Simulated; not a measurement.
# Sc2Fe2O6, a composed functional: a self-consistent calculation at fixed positions

Program: an electronic-structure code (development build), plane waves with its own PAW datasets. The cell is a slab in vacuum. It was generated, and needn't be a real material. It carries a charge of -2 e.

## Input

Lengths are in Å, energies in eV and positions fractional. Keys for the starting density, mixing and convergence are left out.

```yaml
crystal:
  lattice:
    - [5.684496, 0.0, 0.0]
    - [-2.670613, 4.503138, 0.0]
    - [0.0, 0.0, 11.581205]
  atoms:
    - { symbol: Sc, position: [0.421613, 0.456036, 0.276598] }
    - { symbol: Sc, position: [0.08335, 0.831838, 0.073622] }
    - { symbol: Fe, position: [0.846415, 0.21434, 0.1828] }
    - { symbol: Fe, position: [0.477083, 0.506973, 0.002277] }
    - { symbol: O, position: [0.044173, 0.472328, 0.359369] }
    - { symbol: O, position: [0.105917, 0.044412, 0.256462] }
    - { symbol: O, position: [0.208396, 0.537569, 0.132619] }
    - { symbol: O, position: [0.69062, 0.462375, 0.161608] }
    - { symbol: O, position: [0.779449, 0.967929, 0.063965] }
    - { symbol: O, position: [0.588072, 0.932425, 0.326747] }
kpoints:
  mp_grid: { grid: [4, 4, 1], shift: [0.5, 0.5, 0.0] }
magnetization:
  spin_polarized: false
scf:
  occupations: { method: fermi_dirac }
  lower_state_search: "off"
hamiltonian:
  pseudopotentials: { kind: paw }
  xc: { exchange: { b88: 0.6, slater: 0.4 }, correlation: pbe }
total_charge: -2
basis:
  ecutwfc: 420
```

## Result

- Free energy: -16471.3100 eV per cell, -1647.1310 eV per atom (its zero depends on the PAW datasets)
- Energy extrapolated to zero smearing: -16471.0202 eV per cell
- Valence electrons: 92
- k-points at the start of the run: 8
- Spin: not polarised

Electrons near each atom are the smooth valence density's integral over a sphere (radii in Å: Sc 1.40, Fe 1.40, O 0.95). The spheres may overlap, only waves up to 11 Å⁻¹ are summed, and the values aren't ionic charges.

| Atom | Electrons |
|---|---|
| Sc 1 | 9.87 |
| Sc 2 | 9.55 |
| Fe 3 | 16.23 |
| Fe 4 | 15.17 |
| O 5 | 5.35 |
| O 6 | 5.54 |
| O 7 | 5.62 |
| O 8 | 5.64 |
| O 9 | 5.60 |
| O 10 | 5.40 |

Long-wave Fourier components of the smooth valence density, as the integral over the cell of the density times exp(-iG·r), in electrons:

| h k l | d, Å | Re | Im |
|---|---|---|---|
| 0 0 1 | 11.581 | 35.4 | -57.1 |
| 0 0 2 | 5.791 | -7.27 | -18.9 |
| 1 0 0 | 4.889 | -0.49 | 4.20 |
| 1 -1 0 | 4.724 | 9.52 | 15.4 |
| 1 0 1 | 4.504 | 1.39 | -3.56 |
| 1 0 -1 | 4.504 | -8.34 | 10.2 |
| 0 1 0 | 4.503 | -14.6 | -6.75 |
| 1 -1 1 | 4.374 | 24.8 | 2.66 |
| 1 -1 -1 | 4.374 | 1.36 | -1.83 |
| 0 1 1 | 4.197 | -18.4 | 6.35 |
| 0 1 -1 | 4.197 | 2.65 | -1.54 |
| 0 0 3 | 3.860 | 8.40 | -2.52 |
| 1 0 2 | 3.736 | -0.19 | -14.6 |
| 1 0 -2 | 3.736 | -16.6 | 7.07 |

This state isn't known to be the ground state. Spin polarisation was switched off, and a magnetic state may lie much lower.
